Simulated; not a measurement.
# Ni2Ti2Sb2, r2SCAN: a self-consistent calculation at fixed positions

Program: an electronic-structure code (development build), plane waves with its own PAW datasets. The cell is strained, with displaced atoms. It was generated, and needn't be a real material.

## Input

Lengths are in Å, energies in eV and positions fractional. Keys for the starting density, mixing and convergence are left out.

```yaml
crystal:
  lattice:
    - [-3.038748, 6.050232, 2.970105]
    - [2.990109, -0.054057, 3.02958]
    - [2.936628, 2.974344, -0.000576]
  atoms:
    - { symbol: Ni, position: [0.995839, 0.009453, 0.99517] }
    - { symbol: Ni, position: [0.499096, 0.506399, 0.000387] }
    - { symbol: Ti, position: [0.122088, 0.38332, 0.241647] }
    - { symbol: Ti, position: [0.626006, 0.876311, 0.246673] }
    - { symbol: Sb, position: [0.370917, 0.144546, 0.746276] }
    - { symbol: Sb, position: [0.87145, 0.622533, 0.746471] }
kpoints:
  mp_grid: { grid: [3, 5, 5], shift: [0.5, 0.5, 0.5] }
magnetization:
  spin_polarized: false
scf:
  occupations: { method: gaussian, width: 0.2043 }
  lower_state_search: "off"
hamiltonian:
  pseudopotentials: { kind: paw }
  xc: r2scan
basis:
  ecutwfc: 500
```

## Result

- Free energy: -29700.8472 eV per cell, -4950.1412 eV per atom (its zero depends on the PAW datasets)
- Energy extrapolated to zero smearing: -29700.7850 eV per cell
- Valence electrons: 90
- k-points at the start of the run: 38
- Spin: not polarised

Electrons near each atom are the smooth valence density's integral over a sphere (radii in Å: Ni 1.38, Ti 1.40, Sb 1.40). The spheres may overlap, only waves up to 11 Å⁻¹ are summed, and the values aren't ionic charges.

| Atom | Electrons |
|---|---|
| Ni 1 | 18.05 |
| Ni 2 | 18.04 |
| Ti 3 | 10.83 |
| Ti 4 | 10.83 |
| Sb 5 | 13.36 |
| Sb 6 | 13.37 |

Long-wave Fourier components of the smooth valence density, as its integral over the cell times exp(-iG·r), in electrons:

| h k l | d, Å | Re | Im |
|---|---|---|---|
| 1 0 0 | 6.945 | 0.21 | 0.51 |
| 0 1 0 | 3.659 | -1.33 | -0.97 |
| 1 0 1 | 3.610 | 0.35 | 0.51 |
| 0 1 1 | 3.577 | 1.03 | -0.74 |
| 1 -1 0 | 3.518 | 30.2 | -1.76 |
| 2 0 0 | 3.472 | 28.4 | 4.65 |
| 0 0 1 | 3.435 | 29.2 | 4.12 |
| 1 1 1 | 3.435 | 28.7 | -4.24 |
| 1 1 0 | 3.015 | -4.90 | -0.05 |
| 2 0 1 | 3.012 | -4.90 | -0.71 |
| 1 -1 -1 | 2.975 | -4.71 | 0.47 |
| 2 -1 0 | 2.791 | -1.31 | 0.29 |
| 2 1 1 | 2.744 | 0.57 | 1.66 |
| 1 0 -1 | 2.730 | 0.02 | -0.21 |

This state isn't known to be the ground state.
